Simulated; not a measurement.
# I6Rb2Pt, PBE: a self-consistent calculation at fixed positions

Program: an electronic-structure code (development build), plane waves with its own PAW datasets. The cell is a known structure type with other elements put in, then strained and with its atoms displaced. It was generated, and needn't be a real material.

## Input

Lengths are in Å, energies in eV and positions fractional. Keys for the starting density, mixing and convergence are left out.

```yaml
crystal:
  lattice:
    - [-0.047549, 5.596028, 5.608234]
    - [5.671966, -0.077246, 5.63793]
    - [5.625775, 5.579534, -0.031055]
  atoms:
    - { symbol: I, position: [0.295976, 0.222861, 0.726305] }
    - { symbol: I, position: [0.761511, 0.768855, 0.255764] }
    - { symbol: I, position: [0.768987, 0.217867, 0.260525] }
    - { symbol: I, position: [0.205631, 0.779557, 0.740978] }
    - { symbol: I, position: [0.2358, 0.768796, 0.252633] }
    - { symbol: I, position: [0.756455, 0.249737, 0.785484] }
    - { symbol: Rb, position: [0.247819, 0.271049, 0.242777] }
    - { symbol: Rb, position: [0.768343, 0.746414, 0.737044] }
    - { symbol: Pt, position: [0.011537, 0.995702, 0.978147] }
kpoints:
  mp_grid: { grid: [3, 3, 3], shift: [0.0, 0.5, 0.5] }
magnetization:
  spin_polarized: false
scf:
  occupations: { method: fermi_dirac }
  lower_state_search: "off"
hamiltonian:
  pseudopotentials: { kind: paw }
  xc: pbe
basis:
  ecutwfc: 420
```

## Result

- Free energy: -64141.6130 eV per cell, -7126.8459 eV per atom (its zero depends on the PAW datasets)
- Energy extrapolated to zero smearing: -64141.5938 eV per cell
- Valence electrons: 138
- k-points at the start of the run: 14
- Spin: not polarised

Electrons near each atom are the smooth valence density's integral over a sphere (radii in Å: I 1.40, Rb 1.40, Pt 1.40). The spheres may overlap, only waves up to 11 Å⁻¹ are summed, and the values aren't ionic charges.

| Atom | Electrons |
|---|---|
| I 1 | 15.05 |
| I 2 | 15.07 |
| I 3 | 15.05 |
| I 4 | 15.12 |
| I 5 | 15.07 |
| I 6 | 15.14 |
| Rb 7 | 7.44 |
| Rb 8 | 7.44 |
| Pt 9 | 16.92 |

Long-wave Fourier components of the smooth valence density, as the integral over the cell of the density times exp(-iG·r), in electrons:

| h k l | d, Å | Re | Im |
|---|---|---|---|
| 0 1 0 | 6.578 | 26.8 | 0.53 |
| 1 0 0 | 6.532 | 21.6 | -0.11 |
| 0 0 1 | 6.507 | 14.0 | 1.60 |
| 1 1 1 | 6.459 | 21.3 | 0.31 |
| 0 1 1 | 5.672 | 29.1 | -0.47 |
| 1 1 0 | 5.638 | 30.6 | 6.74 |
| 1 0 1 | 5.626 | 29.5 | 2.05 |
| 1 -1 0 | 4.028 | 0.12 | -9.92 |
| 0 1 -1 | 4.004 | -1.22 | -3.25 |
| 1 0 -1 | 3.999 | 0.14 | 3.13 |
| 1 2 1 | 3.998 | -0.13 | -5.19 |
| 1 1 2 | 3.962 | 0.02 | 6.87 |
| 2 1 1 | 3.961 | -0.39 | 13.0 |
| 0 2 1 | 3.435 | 14.9 | 2.89 |

This state isn't known to be the ground state.
